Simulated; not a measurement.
# Br2N2Ir2, PBE with spin-orbit coupling: a self-consistent calculation at fixed positions

Program: an electronic-structure code (development build), plane waves with its own PAW datasets. The cell is a known structure type with other elements put in, at an estimated volume. It was generated, and needn't be a real material.

## Input

Lengths are in Å, energies in eV and positions fractional. Keys for the starting density, mixing and convergence are left out.

```yaml
crystal:
  lattice:
    - [3.99329584, 0.0, 0.0]
    - [0.0, 3.45432427, 0.0]
    - [0.0, 0.0, 8.38529008]
  atoms:
    - { symbol: Br, position: [0.25, 0.25, 0.3393] }
    - { symbol: Br, position: [0.75, 0.75, 0.6607] }
    - { symbol: "N", position: [0.25, 0.25, 0.959] }
    - { symbol: "N", position: [0.75, 0.75, 0.041] }
    - { symbol: Ir, position: [0.25, 0.75, 0.1], spin: 1, spin_axis: [0.0, 0.0, 1.0] }
    - { symbol: Ir, position: [0.75, 0.25, 0.9], spin: 1, spin_axis: [0.0, 0.0, 1.0] }
kpoints:
  mp_grid: { grid: [5, 5, 2], shift: [0.5, 0.5, 0.5] }
magnetization:
  noncollinear: true
  spin_orbit: true
scf:
  occupations: { method: fermi_dirac }
hamiltonian:
  pseudopotentials: { kind: paw_fr }
  xc: pbe
basis:
  ecutwfc: 420
```

## Result

- Free energy: -30266.9260 eV per cell, -5044.4877 eV per atom (its zero depends on the PAW datasets)
- Energy extrapolated to zero smearing: -30266.8533 eV per cell
- Valence electrons: 58
- k-points at the start of the run: 9
- Spin: spinor wavefunctions, with every site's spin moment under 0.01 μB

Electrons near each atom are the smooth valence density's integral over a sphere (radii in Å: Br 1.40, N 1.02, Ir 1.40). The spheres may overlap, only waves up to 11 Å⁻¹ are summed, and the values aren't ionic charges.

| Atom | Electrons |
|---|---|
| Br 1 | 6.04 |
| Br 2 | 6.04 |
| N 3 | 4.92 |
| N 4 | 4.92 |
| Ir 5 | 16.10 |
| Ir 6 | 16.10 |

Long-wave Fourier components of the smooth valence density, as its integral over the cell times exp(-iG·r), in electrons:

| h k l | d, Å | Re | Im |
|---|---|---|---|
| 0 0 1 | 8.385 | 27.9 | 0.00 |
| 0 0 2 | 4.193 | 10.9 | 0.00 |
| 1 0 1 | 3.605 | -17.7 | 0.00 |
| 1 0 -1 | 3.605 | 17.7 | 0.00 |
| 0 1 1 | 3.194 | 8.68 | 0.00 |
| 0 1 -1 | 3.194 | -8.68 | 0.00 |
| 1 0 2 | 2.892 | -10.2 | 0.00 |
| 1 0 -2 | 2.892 | 10.2 | 0.00 |
| 0 0 3 | 2.795 | 3.83 | 0.00 |
| 0 1 2 | 2.666 | 23.5 | 0.00 |
| 0 1 -2 | 2.666 | -23.5 | 0.00 |
| 1 1 0 | 2.612 | 7.01 | 0.00 |
| 1 -1 0 | 2.612 | -7.01 | 0.00 |
| 1 1 1 | 2.494 | 9.53 | 0.00 |

This state isn't known to be the ground state.
